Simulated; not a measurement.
# S10P2Ag2CoSiCu2, PBE: a self-consistent calculation at fixed positions

Program: an electronic-structure code (development build), plane waves with its own PAW datasets. The cell is a stack of two films. It was generated, and needn't be a real material.

## Input

Lengths are in Å, energies in eV and positions fractional. Keys for the starting density, mixing and convergence are left out.

```yaml
crystal:
  lattice:
    - [5.784617, 0.008316, -0.023774]
    - [2.704628, 5.783917, -0.012419]
    - [-0.043069, -0.002452, 10.52439]
  atoms:
    - { symbol: S, position: [0.834768, 0.08525, 0.473515] }
    - { symbol: S, position: [0.514539, 0.754642, 0.423921] }
    - { symbol: P, position: [0.225925, 0.487274, 0.123899] }
    - { symbol: P, position: [0.473693, 0.729856, 0.218619] }
    - { symbol: S, position: [0.134585, 0.824124, 0.171577] }
    - { symbol: S, position: [0.569777, 0.377912, 0.170421] }
    - { symbol: S, position: [0.089561, 0.327817, 0.243966] }
    - { symbol: S, position: [0.607576, 0.870896, 0.083834] }
    - { symbol: Ag, position: [0.951245, 0.637748, 0.448613] }
    - { symbol: Ag, position: [0.405285, 0.192448, 0.446342] }
    - { symbol: Co, position: [0.977865, 0.282372, 0.723591] }
    - { symbol: Si, position: [0.383186, 0.498772, 0.917017] }
    - { symbol: Cu, position: [0.269952, 0.698953, 0.634497] }
    - { symbol: Cu, position: [0.678379, 0.899531, 0.823155] }
    - { symbol: S, position: [0.288469, 0.202778, 0.873419] }
    - { symbol: S, position: [0.993018, 0.785367, 0.955901] }
    - { symbol: S, position: [0.847459, 0.986124, 0.668727] }
    - { symbol: S, position: [0.549988, 0.599792, 0.784123] }
kpoints:
  mp_grid: { grid: [4, 3, 2], shift: [0.5, 0.5, 0.0] }
magnetization:
  spin_polarized: false
scf:
  occupations: { method: fermi_dirac }
  lower_state_search: "off"
hamiltonian:
  pseudopotentials: { kind: paw }
  xc: pbe
basis:
  ecutwfc: 420
```

## Result

- Free energy: -44718.6244 eV per cell, -2484.3680 eV per atom (its zero depends on the PAW datasets)
- Energy extrapolated to zero smearing: -44718.4218 eV per cell
- Valence electrons: 167
- k-points at the start of the run: 12
- Spin: not polarised

Electrons near each atom are the smooth valence density's integral over a sphere (radii in Å: S 1.32, P 1.39, Ag 1.40, Co 1.39, Si 1.40, Cu 1.40). The spheres may overlap, only waves up to 11 Å⁻¹ are summed, and the values aren't ionic charges.

| Atom | Electrons |
|---|---|
| S 1 | 5.38 |
| S 2 | 5.42 |
| P 3 | 5.93 |
| P 4 | 5.79 |
| S 5 | 5.96 |
| S 6 | 5.80 |
| S 7 | 5.46 |
| S 8 | 5.46 |
| Ag 9 | 18.05 |
| Ag 10 | 18.07 |
| Co 11 | 16.24 |
| Si 12 | 3.96 |
| Cu 13 | 18.47 |
| Cu 14 | 19.03 |
| S 15 | 5.39 |
| S 16 | 5.53 |
| S 17 | 5.56 |
| S 18 | 5.70 |

Long-wave Fourier components of the smooth valence density, as its integral over the cell times exp(-iG·r), in electrons:

| h k l | d, Å | Re | Im |
|---|---|---|---|
| 0 0 1 | 10.524 | -26.5 | 23.1 |
| 0 1 0 | 5.780 | 0.94 | 18.0 |
| 0 0 2 | 5.262 | -5.79 | 7.54 |
| 1 0 0 | 5.236 | 1.43 | -5.36 |
| 1 1 0 | 5.108 | -19.6 | 17.9 |
| 0 1 -1 | 5.067 | 12.6 | -8.65 |
| 0 1 1 | 5.065 | 1.71 | 12.9 |
| 1 0 -1 | 4.702 | 1.06 | 4.01 |
| 1 0 1 | 4.675 | -17.3 | 18.0 |
| 1 1 -1 | 4.609 | -3.77 | -13.1 |
| 1 1 1 | 4.582 | 9.15 | 0.57 |
| 0 1 -2 | 3.892 | -7.83 | -5.29 |
| 0 1 2 | 3.890 | 6.14 | 18.7 |
| 1 0 -2 | 3.725 | 16.2 | 1.70 |

This state isn't known to be the ground state.
